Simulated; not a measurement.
# PNi5, r2SCAN: a self-consistent calculation at fixed positions

Program: an electronic-structure code (development build), plane waves with its own PAW datasets. The cell is a known structure type with other elements put in, at an estimated volume. It was generated, and needn't be a real material.

## Input

Lengths are in Å, energies in eV and positions fractional. Keys for the starting density, mixing and convergence are left out.

```yaml
crystal:
  lattice:
    - [2.361317, 4.089918, 0.0]
    - [-2.361317, 4.089918, 0.0]
    - [0.0, 0.0, 3.791651]
  atoms:
    - { symbol: P, position: [0.0, 0.0, 0.0] }
    - { symbol: Ni, position: [0.5, 0.5, 0.5] }
    - { symbol: Ni, position: [0.5, 0.0, 0.5] }
    - { symbol: Ni, position: [0.0, 0.5, 0.5] }
    - { symbol: Ni, position: [0.3333, 0.3334, 0.0] }
    - { symbol: Ni, position: [0.6666, 0.6667, 0.0] }
kpoints:
  mp_grid: { grid: [5, 5, 5], shift: [0.0, 0.0, 0.0] }
magnetization:
  spin_polarized: false
scf:
  occupations: { method: fermi_dirac }
  lower_state_search: "off"
hamiltonian:
  pseudopotentials: { kind: paw }
  xc: r2scan
basis:
  ecutwfc: 500
```

## Result

- Free energy: -29982.6283 eV per cell, -4997.1047 eV per atom (its zero depends on the PAW datasets)
- Energy extrapolated to zero smearing: -29982.4884 eV per cell
- Valence electrons: 95
- k-points at the start of the run: 27
- Spin: not polarised

Electrons near each atom are the smooth valence density's integral over a sphere (radii in Å: P 1.39, Ni 1.38). The spheres may overlap, only waves up to 11 Å⁻¹ are summed, and the values aren't ionic charges.

| Atom | Electrons |
|---|---|
| P 1 | 4.08 |
| Ni 2 | 17.97 |
| Ni 3 | 17.98 |
| Ni 4 | 17.98 |
| Ni 5 | 17.97 |
| Ni 6 | 17.97 |

Long-wave Fourier components of the smooth valence density, as its integral over the cell times exp(-iG·r), in electrons:

| h k l | d, Å | Re | Im |
|---|---|---|---|
| 0 1 0 | 4.090 | -27.9 | 0.00 |
| 1 0 0 | 4.090 | -27.9 | 0.00 |
| 1 1 0 | 4.090 | -27.9 | 0.00 |
| 0 0 1 | 3.792 | -12.5 | 0.00 |
| 0 1 1 | 2.781 | 1.37 | 0.00 |
| 0 1 -1 | 2.781 | 1.37 | 0.00 |
| 1 0 1 | 2.781 | 1.37 | 0.00 |
| 1 0 -1 | 2.781 | 1.37 | 0.00 |
| 1 1 1 | 2.781 | 1.38 | 0.00 |
| 1 1 -1 | 2.781 | 1.38 | 0.00 |
| 1 -1 0 | 2.361 | 12.6 | 0.01 |
| 1 2 0 | 2.361 | 12.6 | -0.01 |
| 2 1 0 | 2.361 | 12.6 | 0.01 |
| 0 2 0 | 2.045 | 21.6 | 0.01 |

This state isn't known to be the ground state.
